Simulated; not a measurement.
# Sc4Pd4Sn4, PBE: a self-consistent calculation at fixed positions

Program: an electronic-structure code (development build), plane waves with its own PAW datasets. The cell is a known structure type with other elements put in, then strained and with its atoms displaced. It was generated, and needn't be a real material.

## Input

Lengths are in Å, energies in eV and positions fractional. Keys for the starting density, mixing and convergence are left out.

```yaml
crystal:
  lattice:
    - [7.455175, -0.191382, -0.033342]
    - [-0.119822, 4.518782, -0.005178]
    - [-0.03559, -0.008828, 7.669318]
  atoms:
    - { symbol: Sc, position: [0.01831, 0.249144, 0.713314] }
    - { symbol: Sc, position: [0.486111, 0.754476, 0.199145] }
    - { symbol: Sc, position: [0.49831, 0.226465, 0.80374] }
    - { symbol: Sc, position: [0.999098, 0.727764, 0.323902] }
    - { symbol: Pd, position: [0.204511, 0.285097, 0.098908] }
    - { symbol: Pd, position: [0.305101, 0.751605, 0.58994] }
    - { symbol: Pd, position: [0.715371, 0.236335, 0.416263] }
    - { symbol: Pd, position: [0.805365, 0.764584, 0.910064] }
    - { symbol: Sn, position: [0.300542, 0.23059, 0.402103] }
    - { symbol: Sn, position: [0.20399, 0.743158, 0.913051] }
    - { symbol: Sn, position: [0.811566, 0.254629, 0.104482] }
    - { symbol: Sn, position: [0.691172, 0.768783, 0.602002] }
kpoints:
  mp_grid: { grid: [3, 4, 3], shift: [0.0, 0.0, 0.0] }
magnetization:
  spin_polarized: false
scf:
  occupations: { method: fermi_dirac }
  lower_state_search: "off"
hamiltonian:
  pseudopotentials: { kind: paw }
  xc: pbe
basis:
  ecutwfc: 420
```

## Result

- Free energy: -60539.6970 eV per cell, -5044.9747 eV per atom (its zero depends on the PAW datasets)
- Energy extrapolated to zero smearing: -60539.5783 eV per cell
- Valence electrons: 172
- k-points at the start of the run: 19
- Spin: not polarised

Electrons near each atom are the smooth valence density's integral over a sphere (radii in Å: Sc 1.40, Pd 1.40, Sn 1.40). The spheres may overlap, only waves up to 11 Å⁻¹ are summed, and the values aren't ionic charges.

| Atom | Electrons |
|---|---|
| Sc 1 | 9.33 |
| Sc 2 | 9.34 |
| Sc 3 | 9.33 |
| Sc 4 | 9.34 |
| Pd 5 | 17.48 |
| Pd 6 | 17.40 |
| Pd 7 | 17.40 |
| Pd 8 | 17.37 |
| Sn 9 | 12.48 |
| Sn 10 | 12.47 |
| Sn 11 | 12.41 |
| Sn 12 | 12.46 |

Long-wave Fourier components of the smooth valence density, as its integral over the cell times exp(-iG·r), in electrons:

| h k l | d, Å | Re | Im |
|---|---|---|---|
| 0 0 1 | 7.669 | -0.81 | -0.38 |
| 1 0 0 | 7.447 | 0.96 | -2.38 |
| 1 0 -1 | 5.367 | 17.4 | 0.26 |
| 1 0 1 | 5.318 | 15.0 | -2.82 |
| 0 1 0 | 4.514 | 1.68 | 0.37 |
| 1 -1 0 | 3.953 | -4.55 | 7.54 |
| 0 1 -1 | 3.895 | 19.8 | -3.82 |
| 0 1 1 | 3.886 | -28.1 | 3.68 |
| 0 0 2 | 3.834 | 12.8 | 0.94 |
| 1 1 0 | 3.774 | -3.67 | 2.82 |
| 2 0 0 | 3.724 | -45.0 | 4.84 |
| 1 -1 -1 | 3.517 | 12.5 | -0.23 |
| 1 -1 1 | 3.510 | 14.0 | 4.26 |
| 1 0 -2 | 3.422 | 13.6 | -2.69 |

This state isn't known to be the ground state.
